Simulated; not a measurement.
# Pr3In3V3, a composed functional: a self-consistent calculation at fixed positions

Program: an electronic-structure code (development build), plane waves with its own PAW datasets. The cell is a known structure type with other elements put in, at an estimated volume. It was generated, and needn't be a real material.

## Input

Lengths are in Å, energies in eV and positions fractional. Keys for the starting density, mixing and convergence are left out.

```yaml
crystal:
  lattice:
    - [3.8442952, 6.65851547, 0.0]
    - [-3.8442952, 6.65851547, 0.0]
    - [0.0, 0.0, 4.01286909]
  atoms:
    - { symbol: Pr, position: [0.59278, 0.40722, 0.5] }
    - { symbol: Pr, position: [0.40722, 0.0, 0.5] }
    - { symbol: Pr, position: [0.0, 0.59278, 0.5] }
    - { symbol: In, position: [0.2555, 0.7445, 0.0] }
    - { symbol: In, position: [0.7445, 0.0, 0.0] }
    - { symbol: In, position: [0.0, 0.2555, 0.0] }
    - { symbol: V, position: [0.0, 0.0, 0.5] }
    - { symbol: V, position: [0.3333, 0.3334, 0.0] }
    - { symbol: V, position: [0.6667, 0.6666, 0.0] }
kpoints:
  mp_grid: { grid: [3, 3, 5], shift: [0.0, 0.0, 0.0] }
magnetization:
  spin_polarized: false
scf:
  occupations: { method: gaussian, width: 0.1394 }
  lower_state_search: "off"
hamiltonian:
  pseudopotentials: { kind: paw }
  xc: { exchange: { rpw86: 0.65, slater: 0.35 }, correlation: pbe }
basis:
  ecutwfc: 420
```

## Result

- Free energy: -46034.5368 eV per cell, -5114.9485 eV per atom (its zero depends on the PAW datasets)
- Energy extrapolated to zero smearing: -46034.3658 eV per cell
- Valence electrons: 117
- k-points at the start of the run: 12
- Spin: not polarised

Electrons near each atom are the smooth valence density's integral over a sphere (radii in Å: Pr 1.40, In 1.40, V 1.40). The spheres may overlap, only waves up to 11 Å⁻¹ are summed, and the values aren't ionic charges.

| Atom | Electrons |
|---|---|
| Pr 1 | 10.48 |
| Pr 2 | 10.48 |
| Pr 3 | 10.48 |
| In 4 | 11.64 |
| In 5 | 11.64 |
| In 6 | 11.64 |
| V 7 | 12.06 |
| V 8 | 12.01 |
| V 9 | 12.01 |

Long-wave Fourier components of the smooth valence density, as its integral over the cell times exp(-iG·r), in electrons:

| h k l | d, Å | Re | Im |
|---|---|---|---|
| 1 1 0 | 6.659 | 3.46 | 0.00 |
| 1 0 0 | 6.659 | 3.46 | 0.00 |
| 0 1 0 | 6.659 | 3.45 | 0.00 |
| 0 0 1 | 4.013 | 14.6 | 0.00 |
| 2 1 0 | 3.844 | 9.85 | -3.77 |
| 1 2 0 | 3.844 | 9.85 | 3.77 |
| 1 -1 0 | 3.844 | 9.85 | 3.77 |
| 1 0 1 | 3.437 | -5.92 | 0.00 |
| 1 0 -1 | 3.437 | -5.92 | 0.00 |
| 1 1 1 | 3.437 | -5.92 | 0.00 |
| 1 1 -1 | 3.437 | -5.92 | 0.00 |
| 0 1 1 | 3.437 | -5.93 | 0.00 |
| 0 1 -1 | 3.437 | -5.93 | 0.00 |
| 2 2 0 | 3.329 | 3.16 | 0.00 |

This state isn't known to be the ground state.
